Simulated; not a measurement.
# Au4In2Lu, PBE: a self-consistent calculation at fixed positions

Program: an electronic-structure code (development build), plane waves with its own PAW datasets. The cell is a crystal's, with a point defect. It was generated, and needn't be a real material.

## Input

Lengths are in Å, energies in eV and positions fractional. Keys for the starting density, mixing and convergence are left out.

```yaml
crystal:
  lattice:
    - [-3.36338, -0.064671, 3.392906]
    - [3.282224, -0.070437, 3.311751]
    - [-0.005766, 6.557675, -0.135108]
  atoms:
    - { symbol: Au, position: [0.003904, 0.493002, 0.25227] }
    - { symbol: Au, position: [0.490138, 0.009027, 0.732245] }
    - { symbol: Au, position: [0.975108, 0.489506, 0.753802] }
    - { symbol: Au, position: [0.493096, 0.008037, 0.248628] }
    - { symbol: In, position: [0.993848, 0.000369, 0.01118] }
    - { symbol: In, position: [0.496333, 0.498742, 0.495721] }
    - { symbol: Lu, position: [0.004403, 0.988541, 0.48212] }
kpoints:
  mp_grid: { grid: [4, 4, 3], shift: [0.5, 0.5, 0.5] }
magnetization:
  spin_polarized: false
scf:
  occupations: { method: fermi_dirac }
  lower_state_search: "off"
hamiltonian:
  pseudopotentials: { kind: paw }
  xc: pbe
basis:
  ecutwfc: 420
```

## Result

- Free energy: -78527.4935 eV per cell, -11218.2134 eV per atom (its zero depends on the PAW datasets)
- Energy extrapolated to zero smearing: -78527.4399 eV per cell
- Valence electrons: 127
- k-points at the start of the run: 24
- Spin: not polarised

Electrons near each atom are the smooth valence density's integral over a sphere (radii in Å: Au 1.40, In 1.40, Lu 1.40). The spheres may overlap, only waves up to 11 Å⁻¹ are summed, and the values aren't ionic charges.

| Atom | Electrons |
|---|---|
| Au 1 | 17.95 |
| Au 2 | 17.87 |
| Au 3 | 17.85 |
| Au 4 | 17.92 |
| In 5 | 11.55 |
| In 6 | 11.57 |
| Lu 7 | 23.09 |

Long-wave Fourier components of the smooth valence density, as its integral over the cell times exp(-iG·r), in electrons:

| h k l | d, Å | Re | Im |
|---|---|---|---|
| 0 0 1 | 6.554 | -24.1 | -3.75 |
| 1 0 0 | 4.776 | 20.8 | -0.03 |
| 0 1 0 | 4.661 | 20.8 | -1.93 |
| 1 0 -1 | 3.911 | 2.69 | 3.92 |
| 0 1 -1 | 3.853 | -3.34 | 1.40 |
| 1 0 1 | 3.811 | -2.03 | -1.39 |
| 0 1 1 | 3.745 | -2.32 | -3.88 |
| 1 1 0 | 3.349 | -16.1 | -1.70 |
| 1 -1 0 | 3.322 | -16.2 | -4.34 |
| 0 0 2 | 3.277 | -16.3 | 1.29 |
| 1 1 -1 | 3.033 | -18.6 | 1.56 |
| 1 -1 1 | 2.966 | -13.7 | -0.52 |
| 1 -1 -1 | 2.960 | -17.6 | 4.51 |
| 1 1 1 | 2.934 | -13.0 | -3.02 |

This state isn't known to be the ground state.
